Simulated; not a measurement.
# HoSn3, a composed functional: a self-consistent calculation at fixed positions

Program: an electronic-structure code (development build), plane waves with its own PAW datasets. The cell matches entry 4343632 of the Crystallography Open Database, at 1.049 times its volume per atom.

## Input

Lengths are in Å, energies in eV and positions fractional. Keys for the starting density, mixing and convergence are left out.

```yaml
crystal:
  lattice:
    - [4.727117, 0.0, 0.0]
    - [0.0, 4.727117, 0.0]
    - [0.0, 0.0, 4.727117]
  atoms:
    - { symbol: Ho, position: [0.0, 0.0, 0.0], spin: 4.0 }
    - { symbol: Sn, position: [0.0, 0.5, 0.5] }
    - { symbol: Sn, position: [0.5, 0.0, 0.5] }
    - { symbol: Sn, position: [0.5, 0.5, 0.0] }
kpoints:
  mp_grid: { grid: [4, 4, 4], shift: [0, 0, 0] }
magnetization:
  spin_polarized: true
scf:
  occupations: { method: fermi_dirac }
hamiltonian:
  pseudopotentials: { kind: paw }
  xc:
    exchange: pbe
    correlation: pbe
    exx: { coeff: 0.406, omega: 0.295 }
basis:
  ecutwfc: 420
```

## Result

- Free energy: -29415.1587 eV per cell, -7353.7897 eV per atom (its zero depends on the PAW datasets)
- Energy extrapolated to zero smearing: -29415.1235 eV per cell
- Valence electrons: 63
- k-points at the start of the run: 10
- Spin: collinear
- Total spin moment of the cell: about 4.1 μB

Electrons near each atom are the smooth valence density's integral over a sphere (radii in Å: Ho 1.40, Sn 1.40). The spheres may overlap, only waves up to 11 Å⁻¹ are summed, and the values aren't ionic charges. The spin moments are the program's own, from other spheres that don't overlap.

| Atom | Electrons | Spin moment, μB |
|---|---|---|
| Ho 1 | 18.64 | 4.07 |
| Sn 2 | 12.19 | -0.01 |
| Sn 3 | 12.19 | -0.01 |
| Sn 4 | 12.19 | -0.01 |

Long-wave Fourier components of the smooth valence density, as its integral over the cell times exp(-iG·r), in electrons:

| h k l | d, Å | Re | Im |
|---|---|---|---|
| 0 0 1 | 4.727 | 5.98 | 0.00 |
| 0 1 0 | 4.727 | 5.98 | 0.00 |
| 1 0 0 | 4.727 | 5.98 | 0.00 |
| 0 1 1 | 3.343 | 5.32 | 0.00 |
| 0 1 -1 | 3.343 | 5.32 | 0.00 |
| 1 0 1 | 3.343 | 5.31 | 0.00 |
| 1 0 -1 | 3.343 | 5.32 | 0.00 |
| 1 1 0 | 3.343 | 5.32 | 0.00 |
| 1 -1 0 | 3.343 | 5.32 | 0.00 |
| 1 1 1 | 2.729 | 34.7 | 0.00 |
| 1 1 -1 | 2.729 | 34.7 | 0.00 |
| 1 -1 1 | 2.729 | 34.7 | 0.00 |
| 1 -1 -1 | 2.729 | 34.7 | 0.00 |
| 0 0 2 | 2.364 | 30.2 | 0.00 |

This state isn't known to be the ground state. An open f shell has many self-consistent states, and a run often ends in a higher one.
